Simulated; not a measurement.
# I2O4Sr2Bi2, Hartree-Fock: a self-consistent calculation at fixed positions

Program: an electronic-structure code (development build), plane waves with its own PAW datasets. The cell matches entry 1533335 of the Crystallography Open Database, at 1.042 times its volume per atom.

## Input

Lengths are in Å, energies in eV and positions fractional. Keys for the starting density, mixing and convergence are left out.

```yaml
crystal:
  lattice:
    - [5.952739, 0.0, 0.0]
    - [2.976369, -6.859897, 0.0]
    - [0.0, 0.0, -5.814876]
  atoms:
    - { symbol: I, position: [0.7445, 0.511, 0.75] }
    - { symbol: I, position: [0.2555, 0.489, 0.25] }
    - { symbol: O, position: [0.247, 0.0, 0.0] }
    - { symbol: O, position: [0.753, 0.0, 0.5] }
    - { symbol: O, position: [0.753, 0.0, 0.0] }
    - { symbol: O, position: [0.247, 0.0, 0.5] }
    - { symbol: Sr, position: [0.405, 0.19, 0.75] }
    - { symbol: Sr, position: [0.595, 0.81, 0.25] }
    - { symbol: Bi, position: [0.0739, 0.8522, 0.75] }
    - { symbol: Bi, position: [0.9261, 0.1478, 0.25] }
kpoints:
  mp_grid: { grid: [2, 2, 2], shift: [0, 0, 0] }
magnetization:
  spin_polarized: false
scf:
  occupations: { method: gaussian, width: 0.1433 }
hamiltonian:
  pseudopotentials: { kind: paw }
  xc: hf
basis:
  ecutwfc: 420
```

## Result

The hybrid ran on the mesh above. Its free energy and density were then corrected to a 4×3×3 mesh, by adding the change that a PBE run showed between the two meshes.

- Free energy: -48672.1166 eV per cell, -4867.2117 eV per atom (its zero depends on the PAW datasets)
- Valence electrons: 108
- k-points at the start of the run: 6
- Spin: not polarised

Electrons near each atom are the smooth valence density's integral over a sphere (radii in Å: I 1.40, O 0.95, Sr 1.40, Bi 1.40). The spheres may overlap, only waves up to 11 Å⁻¹ are summed, and the values aren't ionic charges.

| Atom | Electrons |
|---|---|
| I 1 | 15.18 |
| I 2 | 15.18 |
| O 3 | 5.77 |
| O 4 | 5.77 |
| O 5 | 5.77 |
| O 6 | 5.77 |
| Sr 7 | 8.01 |
| Sr 8 | 8.01 |
| Bi 9 | 12.46 |
| Bi 10 | 12.46 |

Long-wave Fourier components of the smooth valence density, as its integral over the cell times exp(-iG·r), in electrons:

| h k l | d, Å | Re | Im |
|---|---|---|---|
| 0 1 0 | 6.860 | 14.3 | 0.00 |
| 1 0 0 | 5.461 | 7.99 | 0.00 |
| 1 1 0 | 5.461 | 7.99 | 0.00 |
| 0 1 1 | 4.436 | -6.56 | 0.00 |
| 0 1 -1 | 4.436 | 6.56 | 0.00 |
| 1 0 1 | 3.981 | -9.19 | 0.00 |
| 1 0 -1 | 3.981 | 9.19 | 0.00 |
| 1 1 1 | 3.981 | 9.19 | 0.00 |
| 1 1 -1 | 3.981 | -9.19 | 0.00 |
| 1 -1 0 | 3.627 | 8.22 | 0.00 |
| 1 2 0 | 3.627 | 8.22 | 0.00 |
| 0 2 0 | 3.430 | 29.4 | 0.00 |
| 1 2 1 | 3.077 | -45.8 | 0.00 |
| 1 2 -1 | 3.077 | 45.8 | 0.00 |

This state isn't known to be the ground state.
